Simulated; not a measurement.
# O6Sr2MoCo, a composed functional: a self-consistent calculation at fixed positions

Program: an electronic-structure code (development build), plane waves with its own PAW datasets. The cell is a known structure type with other elements put in, at an estimated volume. It was generated, and needn't be a real material.

## Input

Lengths are in Å, energies in eV and positions fractional. Keys for the starting density, mixing and convergence are left out.

```yaml
crystal:
  lattice:
    - [0.0, 3.926732, 3.926732]
    - [3.926732, 0.0, 3.926732]
    - [3.926732, 3.926732, 0.0]
  atoms:
    - { symbol: O, position: [0.7386, 0.2614, 0.2614] }
    - { symbol: O, position: [0.2614, 0.7386, 0.2614] }
    - { symbol: O, position: [0.2614, 0.7386, 0.7386] }
    - { symbol: O, position: [0.7386, 0.2614, 0.7386] }
    - { symbol: O, position: [0.2614, 0.2614, 0.7386] }
    - { symbol: O, position: [0.7386, 0.7386, 0.2614] }
    - { symbol: Sr, position: [0.25, 0.25, 0.25] }
    - { symbol: Sr, position: [0.75, 0.75, 0.75] }
    - { symbol: Mo, position: [0.5, 0.5, 0.5] }
    - { symbol: Co, position: [0.0, 0.0, 0.0] }
kpoints:
  mp_grid: { grid: [2, 2, 2], shift: [0, 0, 0] }
magnetization:
  spin_polarized: false
scf:
  occupations: { method: fermi_dirac }
hamiltonian:
  pseudopotentials: { kind: paw }
  xc: { exchange: pbesol, correlation: pbesol, exx: { coeff: 0.33 } }
basis:
  ecutwfc: 420
```

## Result

The hybrid ran on the mesh above. Its free energy and density were then corrected to a 4×4×4 mesh, by adding the change that a PBEsol run showed between the two meshes.

- Free energy: -20440.4327 eV per cell, -2044.0433 eV per atom (its zero depends on the PAW datasets)
- Valence electrons: 87
- k-points at the start of the run: 3
- Spin: not polarised

Electrons near each atom are the smooth valence density's integral over a sphere (radii in Å: O 0.95, Sr 1.40, Mo 1.40, Co 1.39). The spheres may overlap, only waves up to 11 Å⁻¹ are summed, and the values aren't ionic charges.

| Atom | Electrons |
|---|---|
| O 1 | 5.79 |
| O 2 | 5.79 |
| O 3 | 5.79 |
| O 4 | 5.79 |
| O 5 | 5.79 |
| O 6 | 5.79 |
| Sr 7 | 8.00 |
| Sr 8 | 8.00 |
| Mo 9 | 14.20 |
| Co 10 | 16.83 |

Long-wave Fourier components of the smooth valence density, as its integral over the cell times exp(-iG·r), in electrons:

| h k l | d, Å | Re | Im |
|---|---|---|---|
| 0 0 1 | 4.534 | 2.10 | 0.00 |
| 0 1 0 | 4.534 | 2.10 | 0.00 |
| 1 0 0 | 4.534 | 2.10 | 0.00 |
| 1 1 1 | 4.534 | 2.10 | 0.00 |
| 0 1 1 | 3.927 | 21.6 | 0.00 |
| 1 0 1 | 3.927 | 21.6 | 0.00 |
| 1 1 0 | 3.927 | 21.6 | 0.00 |
| 1 2 1 | 2.777 | 18.8 | 0.00 |
| 2 1 1 | 2.777 | 18.8 | 0.00 |
| 0 1 -1 | 2.777 | 18.8 | 0.00 |
| 1 0 -1 | 2.777 | 18.8 | 0.00 |
| 1 1 2 | 2.777 | 18.8 | 0.00 |
| 1 -1 0 | 2.777 | 18.8 | 0.00 |
| 0 1 2 | 2.368 | 5.89 | 0.00 |

This state isn't known to be the ground state.
